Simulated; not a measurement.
# O8K4As4, PBEsol: a self-consistent calculation at fixed positions

Program: an electronic-structure code (development build), plane waves with its own PAW datasets. The cell is a slab in vacuum. It was generated, and needn't be a real material.

## Input

Lengths are in Å, energies in eV and positions fractional. Keys for the starting density, mixing and convergence are left out.

```yaml
crystal:
  lattice:
    - [7.215984, 0.0, 0.0]
    - [-0.061441, 7.583469, 0.0]
    - [0.0, 0.0, 21.09519956]
  atoms:
    - { symbol: O, position: [0.302765, 0.033514, 0.53435696] }
    - { symbol: O, position: [0.707546, 0.920494, 0.4114093] }
    - { symbol: O, position: [0.279908, 0.43934, 0.40926544] }
    - { symbol: O, position: [0.743925, 0.526695, 0.53260345] }
    - { symbol: K, position: [0.382802, 0.382814, 0.53397576] }
    - { symbol: K, position: [0.644476, 0.598355, 0.40293527] }
    - { symbol: K, position: [0.363226, 0.0809, 0.40880495] }
    - { symbol: K, position: [0.638104, 0.861689, 0.54160963] }
    - { symbol: O, position: [0.288799, 0.731846, 0.46712971] }
    - { symbol: O, position: [0.754022, 0.201291, 0.59704795] }
    - { symbol: O, position: [0.737131, 0.240277, 0.473498] }
    - { symbol: O, position: [0.310061, 0.729689, 0.59706473] }
    - { symbol: As, position: [0.173742, 0.839628, 0.53136532] }
    - { symbol: As, position: [0.85723, 0.115102, 0.40953914] }
    - { symbol: As, position: [0.147593, 0.622859, 0.4092258] }
    - { symbol: As, position: [0.879352, 0.3339, 0.53537247] }
kpoints:
  mp_grid: { grid: [3, 3, 1], shift: [0.5, 0.5, 0.0] }
magnetization:
  spin_polarized: false
scf:
  occupations: { method: fermi_dirac }
  lower_state_search: "off"
hamiltonian:
  pseudopotentials: { kind: paw }
  xc: pbesol
efield:
  axis: 3
  dipole_correction: true
basis:
  ecutwfc: 420
```

## Result

- Free energy: -29799.3811 eV per cell, -1862.4613 eV per atom (its zero depends on the PAW datasets)
- Energy extrapolated to zero smearing: -29799.1921 eV per cell
- Valence electrons: 144
- k-points at the start of the run: 5
- Spin: not polarised

Electrons near each atom are the smooth valence density's integral over a sphere (radii in Å: O 0.95, K 1.40, As 1.40). The spheres may overlap, only waves up to 11 Å⁻¹ are summed, and the values aren't ionic charges.

| Atom | Electrons |
|---|---|
| O 1 | 5.65 |
| O 2 | 5.58 |
| O 3 | 5.67 |
| O 4 | 5.62 |
| K 5 | 7.83 |
| K 6 | 7.84 |
| K 7 | 7.84 |
| K 8 | 7.84 |
| O 9 | 5.78 |
| O 10 | 5.45 |
| O 11 | 5.70 |
| O 12 | 5.44 |
| As 13 | 15.13 |
| As 14 | 14.39 |
| As 15 | 14.93 |
| As 16 | 15.03 |

Long-wave Fourier components of the smooth valence density, as its integral over the cell times exp(-iG·r), in electrons:

| h k l | d, Å | Re | Im |
|---|---|---|---|
| 0 0 1 | 21.095 | -129 | -14.5 |
| 0 0 2 | 10.548 | 90.5 | 21.1 |
| 0 1 0 | 7.583 | 1.04 | 2.27 |
| 1 0 0 | 7.216 | 3.60 | -1.19 |
| 0 1 1 | 7.136 | 0.26 | -1.17 |
| 0 1 -1 | 7.136 | -2.05 | -2.42 |
| 0 0 3 | 7.032 | -41.7 | -15.7 |
| 1 0 1 | 6.827 | -3.87 | -1.18 |
| 1 0 -1 | 6.827 | -2.91 | 3.87 |
| 0 1 2 | 6.157 | -1.40 | -0.27 |
| 0 1 -2 | 6.157 | 2.34 | 1.40 |
| 1 0 2 | 5.955 | 3.69 | 2.23 |
| 1 0 -2 | 5.955 | 1.91 | -5.66 |
| 0 0 4 | 5.274 | -1.45 | -0.37 |

This state isn't known to be the ground state.
